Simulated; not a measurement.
# WI2C2, PBE: a self-consistent calculation at fixed positions

Program: an electronic-structure code (development build), plane waves with its own PAW datasets. The cell is a known structure type with other elements put in, at an estimated volume. It was generated, and needn't be a real material.

## Input

Lengths are in Å, energies in eV and positions fractional. Keys for the starting density, mixing and convergence are left out.

```yaml
crystal:
  lattice:
    - [0.0, 3.936822, 0.0]
    - [3.779042, 0.0, 0.0]
    - [1.889521, 1.968411, -8.382117]
  atoms:
    - { symbol: W, position: [0.0, 0.0, 0.0] }
    - { symbol: I, position: [0.16072, 0.16072, 0.67856] }
    - { symbol: I, position: [0.83928, 0.83928, 0.32144] }
    - { symbol: C, position: [0.5, 0.0, 0.0] }
    - { symbol: C, position: [0.0, 0.5, 0.0] }
kpoints:
  mp_grid: { grid: [5, 5, 2], shift: [0.0, 0.0, 0.5] }
magnetization:
  spin_polarized: false
scf:
  occupations: { method: fermi_dirac, width: 0.0782 }
  lower_state_search: "off"
hamiltonian:
  pseudopotentials: { kind: paw }
  xc: pbe
basis:
  ecutwfc: 420
```

## Result

- Free energy: -25906.1963 eV per cell, -5181.2393 eV per atom (its zero depends on the PAW datasets)
- Energy extrapolated to zero smearing: -25906.1535 eV per cell
- Valence electrons: 56
- k-points at the start of the run: 25
- Spin: not polarised

Electrons near each atom are the smooth valence density's integral over a sphere (radii in Å: W 1.40, I 1.40, C 1.06). The spheres may overlap, only waves up to 11 Å⁻¹ are summed, and the values aren't ionic charges.

| Atom | Electrons |
|---|---|
| W 1 | 13.50 |
| I 2 | 15.04 |
| I 3 | 15.04 |
| C 4 | 3.67 |
| C 5 | 3.86 |

Long-wave Fourier components of the smooth valence density, as its integral over the cell times exp(-iG·r), in electrons:

| h k l | d, Å | Re | Im |
|---|---|---|---|
| 0 0 1 | 8.382 | 6.50 | 0.00 |
| 0 0 2 | 4.191 | -0.13 | 0.00 |
| 1 0 0 | 3.833 | 22.0 | 0.00 |
| 1 0 1 | 3.833 | 22.0 | 0.00 |
| 0 1 0 | 3.687 | 21.4 | 0.00 |
| 0 1 1 | 3.687 | 21.4 | 0.00 |
| 1 0 2 | 3.218 | -13.3 | 0.00 |
| 1 0 -1 | 3.218 | -13.3 | 0.00 |
| 0 1 2 | 3.130 | -13.1 | 0.00 |
| 0 1 -1 | 3.130 | -13.1 | 0.00 |
| 0 0 3 | 2.794 | 29.5 | 0.00 |
| 1 1 1 | 2.726 | 20.8 | 0.00 |
| 1 -1 0 | 2.726 | 20.8 | 0.00 |
| 1 1 0 | 2.593 | -5.28 | 0.00 |

This state isn't known to be the ground state.
